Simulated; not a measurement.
# Gd4Ge6Li4, a composed functional: a self-consistent calculation at fixed positions

Program: an electronic-structure code (development build), plane waves with its own PAW datasets. The cell is a known structure type with other elements put in, at an estimated volume. It was generated, and needn't be a real material.

## Input

Lengths are in Å, energies in eV and positions fractional. Keys for the starting density, mixing and convergence are left out.

```yaml
crystal:
  lattice:
    - [4.40983783, 0.0, 0.0]
    - [2.20491842, -9.28103004, 0.0]
    - [0.0, 0.0, -6.84528603]
  atoms:
    - { symbol: Gd, position: [0.44828, 0.10344, 0.75] }
    - { symbol: Gd, position: [0.55172, 0.89656, 0.25] }
    - { symbol: Gd, position: [0.65887, 0.68226, 0.75] }
    - { symbol: Gd, position: [0.34113, 0.31774, 0.25] }
    - { symbol: Ge, position: [0.06096, 0.87808, 0.9311] }
    - { symbol: Ge, position: [0.93904, 0.12192, 0.4311] }
    - { symbol: Ge, position: [0.93904, 0.12192, 0.0689] }
    - { symbol: Ge, position: [0.06096, 0.87808, 0.5689] }
    - { symbol: Ge, position: [0.28014, 0.43972, 0.75] }
    - { symbol: Ge, position: [0.71986, 0.56028, 0.25] }
    - { symbol: Li, position: [0.19, 0.62, 0.4386] }
    - { symbol: Li, position: [0.81, 0.38, 0.9386] }
    - { symbol: Li, position: [0.81, 0.38, 0.5614] }
    - { symbol: Li, position: [0.19, 0.62, 0.0614] }
kpoints:
  mp_grid: { grid: [4, 2, 3], shift: [0.5, 0.0, 0.5] }
magnetization:
  spin_polarized: false
scf:
  occupations: { method: fermi_dirac, width: 0.1069 }
  lower_state_search: "off"
hamiltonian:
  pseudopotentials: { kind: paw }
  xc: { exchange: rpw86, correlation: pbe }
basis:
  ecutwfc: 420
```

## Result

- Free energy: -64346.7208 eV per cell, -4596.1943 eV per atom (its zero depends on the PAW datasets)
- Energy extrapolated to zero smearing: -64345.4301 eV per cell
- Valence electrons: 168
- k-points at the start of the run: 8
- Spin: not polarised

Electrons near each atom are the smooth valence density's integral over a sphere (radii in Å: Gd 1.40, Ge 1.40, Li 1.40). The spheres may overlap, only waves up to 11 Å⁻¹ are summed, and the values aren't ionic charges.

| Atom | Electrons |
|---|---|
| Gd 1 | 15.84 |
| Gd 2 | 15.84 |
| Gd 3 | 15.84 |
| Gd 4 | 15.84 |
| Ge 5 | 13.13 |
| Ge 6 | 13.13 |
| Ge 7 | 13.13 |
| Ge 8 | 13.13 |
| Ge 9 | 13.00 |
| Ge 10 | 13.00 |
| Li 11 | 2.96 |
| Li 12 | 2.96 |
| Li 13 | 2.96 |
| Li 14 | 2.96 |

Long-wave Fourier components of the smooth valence density, as its integral over the cell times exp(-iG·r), in electrons:

| h k l | d, Å | Re | Im |
|---|---|---|---|
| 0 1 0 | 9.281 | 18.3 | 0.00 |
| 0 1 1 | 5.509 | -11.7 | 0.00 |
| 0 1 -1 | 5.509 | 11.7 | 0.00 |
| 0 2 0 | 4.641 | 8.69 | 0.00 |
| 1 0 0 | 4.290 | 1.61 | 0.00 |
| 1 1 0 | 4.290 | 1.61 | 0.00 |
| 0 2 1 | 3.841 | 6.12 | 0.00 |
| 0 2 -1 | 3.841 | -6.12 | 0.00 |
| 1 0 1 | 3.635 | 12.3 | 0.00 |
| 1 0 -1 | 3.635 | -12.3 | 0.00 |
| 1 1 1 | 3.635 | -12.3 | 0.00 |
| 1 1 -1 | 3.635 | 12.3 | 0.00 |
| 1 -1 0 | 3.591 | 31.6 | 0.00 |
| 1 2 0 | 3.591 | 31.6 | 0.00 |

This state isn't known to be the ground state.
